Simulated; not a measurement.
# F6Cr2K2, r2SCAN: a self-consistent calculation at fixed positions

Program: an electronic-structure code (development build), plane waves with its own PAW datasets. The cell is disordered. It was generated, and needn't be a real material.

## Input

Lengths are in Å, energies in eV and positions fractional. Keys for the starting density, mixing and convergence are left out.

```yaml
crystal:
  lattice:
    - [6.566172, -0.378773, -1.380653]
    - [0.274839, 5.415172, -0.32784]
    - [0.378855, -0.265982, 4.091162]
  atoms:
    - { symbol: F, position: [0.190133, 0.907638, 0.611078] }
    - { symbol: F, position: [0.177113, 0.898982, 0.170591] }
    - { symbol: F, position: [0.336617, 0.141257, 0.308816] }
    - { symbol: F, position: [0.731952, 0.70865, 0.934971] }
    - { symbol: F, position: [0.106914, 0.245453, 0.233184] }
    - { symbol: F, position: [0.353833, 0.75702, 0.395945] }
    - { symbol: Cr, position: [0.655618, 0.614274, 0.405254] }
    - { symbol: K, position: [0.28705, 0.475493, 0.839293] }
    - { symbol: K, position: [0.851916, 0.132046, 0.608702] }
    - { symbol: Cr, position: [0.487281, 0.974307, 0.901366] }
kpoints:
  mp_grid: { grid: [3, 4, 5], shift: [0.5, 0.0, 0.0] }
magnetization:
  spin_polarized: false
scf:
  occupations: { method: fermi_dirac, width: 0.0205 }
  lower_state_search: "off"
hamiltonian:
  pseudopotentials: { kind: paw }
  xc: r2scan
basis:
  ecutwfc: 500
```

## Result

- Free energy: -14689.8866 eV per cell, -1468.9887 eV per atom (its zero depends on the PAW datasets)
- Energy extrapolated to zero smearing: -14689.8830 eV per cell
- Valence electrons: 88
- k-points at the start of the run: 31
- Spin: not polarised

Electrons near each atom are the smooth valence density's integral over a sphere (radii in Å: F 0.96, Cr 1.40, K 1.40). The spheres may overlap, only waves up to 11 Å⁻¹ are summed, and the values aren't ionic charges.

| Atom | Electrons |
|---|---|
| F 1 | 6.74 |
| F 2 | 6.73 |
| F 3 | 6.72 |
| F 4 | 6.70 |
| F 5 | 6.72 |
| F 6 | 6.77 |
| Cr 7 | 12.90 |
| K 8 | 7.93 |
| K 9 | 7.90 |
| Cr 10 | 12.85 |

Long-wave Fourier components of the smooth valence density, as its integral over the cell times exp(-iG·r), in electrons:

| h k l | d, Å | Re | Im |
|---|---|---|---|
| 1 0 0 | 6.679 | -14.3 | -12.8 |
| 0 1 0 | 5.393 | 14.2 | 12.0 |
| 1 -1 0 | 4.212 | 5.73 | -0.17 |
| 1 1 0 | 4.180 | -5.40 | -24.8 |
| 0 0 1 | 4.062 | -4.20 | -5.19 |
| 1 0 -1 | 3.655 | 3.97 | 0.11 |
| 0 1 -1 | 3.450 | 5.80 | -3.24 |
| 2 0 0 | 3.340 | -16.2 | -4.93 |
| 1 0 1 | 3.312 | -10.5 | -4.27 |
| 1 1 -1 | 3.183 | -2.53 | 9.01 |
| 0 1 1 | 3.073 | 2.19 | 1.83 |
| 1 -1 1 | 2.959 | -13.1 | -7.91 |
| 1 -1 -1 | 2.890 | 3.38 | 11.1 |
| 2 -1 0 | 2.849 | 0.76 | 14.4 |

This state isn't known to be the ground state.
